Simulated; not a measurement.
# Be4P4Bi, r2SCAN: a self-consistent calculation at fixed positions

Program: an electronic-structure code (development build), plane waves with its own PAW datasets. The cell is a crystal's, with a point defect. It was generated, and needn't be a real material.

## Input

Lengths are in Å, energies in eV and positions fractional. Keys for the starting density, mixing and convergence are left out.

```yaml
crystal:
  lattice:
    - [-2.465151, 2.388109, 4.900692]
    - [2.36861, -2.403314, 4.860024]
    - [2.505833, 2.484664, -0.027937]
  atoms:
    - { symbol: Be, position: [0.000691, 0.002942, 0.987257] }
    - { symbol: Be, position: [0.011699, 0.491644, 0.503167] }
    - { symbol: Be, position: [0.453254, 0.978387, 0.477374] }
    - { symbol: Be, position: [0.510868, 0.510588, 0.905864] }
    - { symbol: P, position: [0.145044, 0.15429, 0.425286] }
    - { symbol: P, position: [0.126405, 0.617756, 0.998992] }
    - { symbol: P, position: [0.618464, 0.150044, 0.008089] }
    - { symbol: P, position: [0.637818, 0.641694, 0.50131] }
    - { symbol: Bi, position: [0.949913, 0.372952, 0.970012] }
kpoints:
  mp_grid: { grid: [3, 3, 5], shift: [0.5, 0.5, 0.0] }
magnetization:
  spin_polarized: false
scf:
  occupations: { method: fermi_dirac }
  lower_state_search: "off"
hamiltonian:
  pseudopotentials: { kind: paw }
  xc: r2scan
basis:
  ecutwfc: 500
```

## Result

- Free energy: -15805.5144 eV per cell, -1756.1683 eV per atom (its zero depends on the PAW datasets)
- Energy extrapolated to zero smearing: -15805.4799 eV per cell
- Valence electrons: 43
- k-points at the start of the run: 23
- Spin: not polarised

Electrons near each atom are the smooth valence density's integral over a sphere (radii in Å: Be 1.31, P 1.39, Bi 1.40). The spheres may overlap, only waves up to 11 Å⁻¹ are summed, and the values aren't ionic charges.

| Atom | Electrons |
|---|---|
| Be 1 | 2.70 |
| Be 2 | 4.34 |
| Be 3 | 2.75 |
| Be 4 | 2.70 |
| P 5 | 5.87 |
| P 6 | 5.48 |
| P 7 | 4.68 |
| P 8 | 5.15 |
| Bi 9 | 14.30 |

Long-wave Fourier components of the smooth valence density, as its integral over the cell times exp(-iG·r), in electrons:

| h k l | d, Å | Re | Im |
|---|---|---|---|
| 1 0 0 | 5.613 | 11.2 | 3.19 |
| 0 1 0 | 5.552 | -9.21 | -9.12 |
| 1 1 0 | 4.880 | -6.35 | -10.5 |
| 0 0 1 | 3.528 | 8.94 | 0.97 |
| 1 -1 0 | 3.403 | -7.78 | 4.03 |
| 1 0 -1 | 3.009 | 8.69 | 1.79 |
| 0 1 -1 | 2.981 | -5.47 | -3.77 |
| 0 1 1 | 2.975 | -5.02 | -7.80 |
| 1 0 1 | 2.966 | 6.23 | 3.17 |
| 2 1 0 | 2.949 | -1.65 | -6.56 |
| 1 2 0 | 2.922 | -2.20 | 6.73 |
| 1 1 -1 | 2.881 | -0.77 | 0.02 |
| 1 1 1 | 2.838 | 0.42 | -0.09 |
| 2 0 0 | 2.807 | 7.45 | -1.79 |

This state isn't known to be the ground state.
